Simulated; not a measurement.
# Ta3C2, r2SCAN: a self-consistent calculation at fixed positions

Program: an electronic-structure code (development build), plane waves with its own PAW datasets. The cell is a crystal's, with a point defect. It was generated, and needn't be a real material.

## Input

Lengths are in Å, energies in eV and positions fractional. Keys for the starting density, mixing and convergence are left out.

```yaml
crystal:
  lattice:
    - [4.689338, 2.708597, 0.021893]
    - [-1.566995, 2.715322, -0.012533]
    - [0.027412, -0.00722, 4.976461]
  atoms:
    - { symbol: Ta, position: [0.595977, 0.985529, 0.245402] }
    - { symbol: Ta, position: [0.311818, 0.036553, 0.714342] }
    - { symbol: Ta, position: [0.852849, 0.522815, 0.812427] }
    - { symbol: C, position: [0.067756, 0.927346, 0.037354] }
    - { symbol: C, position: [0.465084, 0.496766, 0.98884] }
kpoints:
  mp_grid: { grid: [4, 6, 4], shift: [0.0, 0.0, 0.0] }
magnetization:
  spin_polarized: false
scf:
  occupations: { method: fermi_dirac }
  lower_state_search: "off"
hamiltonian:
  pseudopotentials: { kind: paw }
  xc: r2scan
basis:
  ecutwfc: 500
```

## Result

- Free energy: -30332.5608 eV per cell, -6066.5122 eV per atom (its zero depends on the PAW datasets)
- Energy extrapolated to zero smearing: -30332.5100 eV per cell
- Valence electrons: 47
- k-points at the start of the run: 52
- Spin: not polarised

Electrons near each atom are the smooth valence density's integral over a sphere (radii in Å: Ta 1.40, C 1.06). The spheres may overlap, only waves up to 11 Å⁻¹ are summed, and the values aren't ionic charges.

| Atom | Electrons |
|---|---|
| Ta 1 | 11.20 |
| Ta 2 | 11.34 |
| Ta 3 | 11.26 |
| C 4 | 3.66 |
| C 5 | 3.96 |

Long-wave Fourier components of the smooth valence density, as its integral over the cell times exp(-iG·r), in electrons:

| h k l | d, Å | Re | Im |
|---|---|---|---|
| 1 0 0 | 5.415 | -6.36 | 2.33 |
| 0 0 1 | 4.976 | 8.42 | 8.34 |
| 1 0 1 | 3.679 | 7.70 | 9.74 |
| 1 0 -1 | 3.649 | -3.47 | -4.79 |
| 0 1 0 | 3.135 | 6.33 | 1.10 |
| 1 1 0 | 2.714 | -8.32 | -5.21 |
| 1 -1 0 | 2.713 | -4.67 | -8.11 |
| 2 0 0 | 2.708 | -0.14 | 3.35 |
| 0 1 -1 | 2.662 | -4.65 | 7.17 |
| 0 1 1 | 2.643 | -2.21 | -4.24 |
| 0 0 2 | 2.488 | -9.74 | 0.60 |
| 1 -1 1 | 2.393 | 13.2 | -0.89 |
| 2 0 1 | 2.386 | -9.40 | -6.09 |
| 1 1 -1 | 2.385 | -6.71 | 1.95 |

This state isn't known to be the ground state.
